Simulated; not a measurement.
# Mo2P2O10, r2SCAN: a self-consistent calculation at fixed positions

Program: an electronic-structure code (development build), plane waves with its own PAW datasets. The cell is strained, with displaced atoms. It was generated, and needn't be a real material.

## Input

Lengths are in Å, energies in eV and positions fractional. Keys for the starting density, mixing and convergence are left out.

```yaml
crystal:
  lattice:
    - [3.634537, 3.620354, 0.142086]
    - [3.76851, -3.757884, -0.004863]
    - [3.340598, -0.19494, -6.348785]
  atoms:
    - { symbol: Mo, position: [0.738083, 0.253544, 0.508438] }
    - { symbol: Mo, position: [0.261077, 0.742376, 0.997229] }
    - { symbol: P, position: [0.850647, 0.615295, 0.777631] }
    - { symbol: P, position: [0.615564, 0.841866, 0.275048] }
    - { symbol: O, position: [0.064025, 0.405668, 0.272811] }
    - { symbol: O, position: [0.410941, 0.078775, 0.769147] }
    - { symbol: O, position: [0.910421, 0.87632, 0.587077] }
    - { symbol: O, position: [0.871174, 0.915137, 0.082313] }
    - { symbol: O, position: [0.09313, 0.54704, 0.859982] }
    - { symbol: O, position: [0.551237, 0.094896, 0.354082] }
    - { symbol: O, position: [0.8042, 0.38192, 0.719281] }
    - { symbol: O, position: [0.374156, 0.806291, 0.21916] }
    - { symbol: O, position: [0.548174, 0.549524, 0.951093] }
    - { symbol: O, position: [0.549698, 0.553343, 0.450364] }
kpoints:
  mp_grid: { grid: [4, 4, 3], shift: [0.0, 0.5, 0.0] }
magnetization:
  spin_polarized: false
scf:
  occupations: { method: fermi_dirac }
  lower_state_search: "off"
hamiltonian:
  pseudopotentials: { kind: paw }
  xc: r2scan
total_charge: 1
basis:
  ecutwfc: 500
```

## Result

- Free energy: -17147.1478 eV per cell, -1224.7963 eV per atom (its zero depends on the PAW datasets)
- Energy extrapolated to zero smearing: -17147.0474 eV per cell
- Valence electrons: 97
- k-points at the start of the run: 24
- Spin: not polarised

Electrons near each atom are the smooth valence density's integral over a sphere (radii in Å: Mo 1.40, P 1.39, O 0.95). The spheres may overlap, only waves up to 11 Å⁻¹ are summed, and the values aren't ionic charges.

| Atom | Electrons |
|---|---|
| Mo 1 | 12.98 |
| Mo 2 | 13.02 |
| P 3 | 9.64 |
| P 4 | 9.55 |
| O 5 | 5.58 |
| O 6 | 5.62 |
| O 7 | 5.88 |
| O 8 | 5.85 |
| O 9 | 5.92 |
| O 10 | 5.79 |
| O 11 | 6.01 |
| O 12 | 6.06 |
| O 13 | 5.89 |
| O 14 | 5.94 |

Long-wave Fourier components of the smooth valence density, as its integral over the cell times exp(-iG·r), in electrons:

| h k l | d, Å | Re | Im |
|---|---|---|---|
| 0 0 1 | 6.406 | 0.19 | 0.77 |
| 0 1 0 | 4.957 | -5.55 | 8.80 |
| 1 0 0 | 4.889 | -6.12 | 9.39 |
| 0 1 1 | 4.871 | 1.00 | 16.1 |
| 1 0 1 | 4.623 | -1.04 | -16.0 |
| 1 1 1 | 3.690 | -0.65 | 0.05 |
| 1 -1 0 | 3.685 | -21.1 | 0.27 |
| 1 0 -1 | 3.417 | 7.07 | -26.0 |
| 0 1 -1 | 3.371 | -7.22 | 25.9 |
| 1 1 0 | 3.307 | 11.0 | 0.47 |
| 0 1 2 | 3.291 | 1.76 | -5.26 |
| 1 -1 -1 | 3.253 | -14.5 | 4.63 |
| 0 0 2 | 3.203 | 4.82 | 5.63 |
| 1 0 2 | 3.155 | 3.56 | -4.87 |

This state isn't known to be the ground state.
